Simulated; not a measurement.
# Ta4O10, PBE: a self-consistent calculation at fixed positions

Program: an electronic-structure code (development build), plane waves with its own PAW datasets. The cell is strained, with displaced atoms. It was generated, and needn't be a real material.

## Input

Lengths are in Å, energies in eV and positions fractional. Keys for the starting density, mixing and convergence are left out.

```yaml
crystal:
  lattice:
    - [6.69126694, 2.62033016, -0.03927384]
    - [6.58123693, -2.33049629, -0.00780673]
    - [1.43357655, 0.06560575, -5.48928002]
  atoms:
    - { symbol: Ta, position: [0.38045243, 0.90399526, 0.73661453] }
    - { symbol: Ta, position: [0.12230916, 0.60143433, 0.76105615] }
    - { symbol: Ta, position: [0.60916509, 0.11686119, 0.24131353] }
    - { symbol: Ta, position: [0.8804421, 0.39673431, 0.2449862] }
    - { symbol: O, position: [0.09379322, 0.90138794, 0.74994567] }
    - { symbol: O, position: [0.90932257, 0.08610023, 0.25200843] }
    - { symbol: O, position: [0.44183109, 0.33841711, 0.01292127] }
    - { symbol: O, position: [0.64545438, 0.56553286, 0.48974192] }
    - { symbol: O, position: [0.56152305, 0.65906247, 0.99252018] }
    - { symbol: O, position: [0.33517084, 0.45502065, 0.50608209] }
    - { symbol: O, position: [0.73275905, 0.87400339, 0.6520605] }
    - { symbol: O, position: [0.13002168, 0.28080039, 0.84968919] }
    - { symbol: O, position: [0.27278766, 0.13088117, 0.36972427] }
    - { symbol: O, position: [0.85641642, 0.74388187, 0.14481243] }
kpoints:
  mp_grid: { grid: [4, 4, 4], shift: [0.5, 0.5, 0.0] }
magnetization:
  spin_polarized: false
scf:
  occupations: { method: gaussian, width: 0.0224 }
  lower_state_search: "off"
hamiltonian:
  pseudopotentials: { kind: paw }
  xc: pbe
basis:
  ecutwfc: 420
```

## Result

- Free energy: -45414.2864 eV per cell, -3243.8776 eV per atom (its zero depends on the PAW datasets)
- Energy extrapolated to zero smearing: -45414.2864 eV per cell
- Valence electrons: 112
- k-points at the start of the run: 32
- Spin: not polarised

Electrons near each atom are the smooth valence density's integral over a sphere (radii in Å: Ta 1.40, O 0.95). The spheres may overlap, only waves up to 11 Å⁻¹ are summed, and the values aren't ionic charges.

| Atom | Electrons |
|---|---|
| Ta 1 | 11.81 |
| Ta 2 | 12.29 |
| Ta 3 | 12.62 |
| Ta 4 | 11.97 |
| O 5 | 5.73 |
| O 6 | 5.70 |
| O 7 | 6.08 |
| O 8 | 5.94 |
| O 9 | 5.81 |
| O 10 | 5.95 |
| O 11 | 5.67 |
| O 12 | 5.79 |
| O 13 | 5.70 |
| O 14 | 5.80 |

Long-wave Fourier components of the smooth valence density, as its integral over the cell times exp(-iG·r), in electrons:

| h k l | d, Å | Re | Im |
|---|---|---|---|
| 1 1 0 | 6.411 | -9.67 | 1.14 |
| 0 0 1 | 5.484 | 0.25 | 0.24 |
| 1 1 1 | 4.820 | -0.76 | 0.85 |
| 1 0 0 | 4.678 | -1.77 | -0.54 |
| 0 1 0 | 4.556 | -0.81 | 0.01 |
| 1 0 1 | 3.759 | 26.9 | 2.66 |
| 1 1 -1 | 3.724 | -0.49 | 2.67 |
| 0 1 1 | 3.649 | -24.1 | -0.16 |
| 1 0 -1 | 3.388 | -21.8 | 0.77 |
| 0 1 -1 | 3.375 | 19.2 | -0.61 |
| 2 1 0 | 3.299 | 2.85 | 0.56 |
| 2 2 0 | 3.206 | -27.0 | 1.12 |
| 1 2 0 | 3.173 | 2.08 | 0.81 |
| 2 2 1 | 3.139 | -1.13 | -0.30 |

This state isn't known to be the ground state.
